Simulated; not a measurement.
# Re, PBE: a self-consistent calculation at fixed positions

Program: an electronic-structure code (development build), plane waves with its own PAW datasets. The cell is a known structure type with other elements put in, then strained and with its atoms displaced. It was generated, and needn't be a real material.

## Input

Lengths are in Å, energies in eV and positions fractional. Keys for the starting density, mixing and convergence are left out.

```yaml
crystal:
  lattice:
    - [-0.001128, 1.932806, 1.915662]
    - [1.920222, -0.005409, 1.919942]
    - [1.907744, 1.924608, 0.00707]
  atoms:
    - { symbol: Re, position: [0.051842, 0.948191, 0.091817] }
kpoints:
  mp_grid: { grid: [8, 8, 8], shift: [0.0, 0.0, 0.0] }
magnetization:
  spin_polarized: false
scf:
  occupations: { method: fermi_dirac }
  lower_state_search: "off"
hamiltonian:
  pseudopotentials: { kind: paw }
  xc: pbe
basis:
  ecutwfc: 420
```

## Result

- Free energy: -10867.9442 eV per cell, -10867.9442 eV per atom (its zero depends on the PAW datasets)
- Energy extrapolated to zero smearing: -10867.9295 eV per cell
- Valence electrons: 15
- k-points at the start of the run: 260
- Spin: not polarised

Electrons near each atom are the smooth valence density's integral over a sphere (radii in Å: Re 1.40). The spheres may overlap, only waves up to 11 Å⁻¹ are summed, and the values aren't ionic charges.

| Atom | Electrons |
|---|---|
| Re 1 | 14.11 |

Long-wave Fourier components of the smooth valence density, as its integral over the cell times exp(-iG·r), in electrons:

| h k l | d, Å | Re | Im |
|---|---|---|---|
| 0 1 0 | 2.226 | 5.18 | 1.75 |
| 1 0 0 | 2.219 | 5.15 | -1.74 |
| 1 1 1 | 2.217 | 4.55 | -2.96 |
| 0 0 1 | 2.206 | 4.51 | -2.94 |
| 1 0 1 | 1.931 | 2.60 | -3.30 |
| 0 1 1 | 1.915 | 3.99 | -1.03 |
| 1 1 0 | 1.914 | 4.12 | 0.00 |
| 1 -1 0 | 1.365 | 1.35 | -1.03 |
| 2 1 1 | 1.361 | 1.04 | -1.32 |
| 0 1 -1 | 1.359 | 1.04 | 1.31 |
| 1 2 1 | 1.358 | 1.62 | -0.42 |
| 1 1 2 | 1.355 | 0.67 | -1.51 |
| 1 0 -1 | 1.350 | 1.58 | 0.41 |
| 1 -1 1 | 1.165 | 0.26 | -0.74 |

This state isn't known to be the ground state.
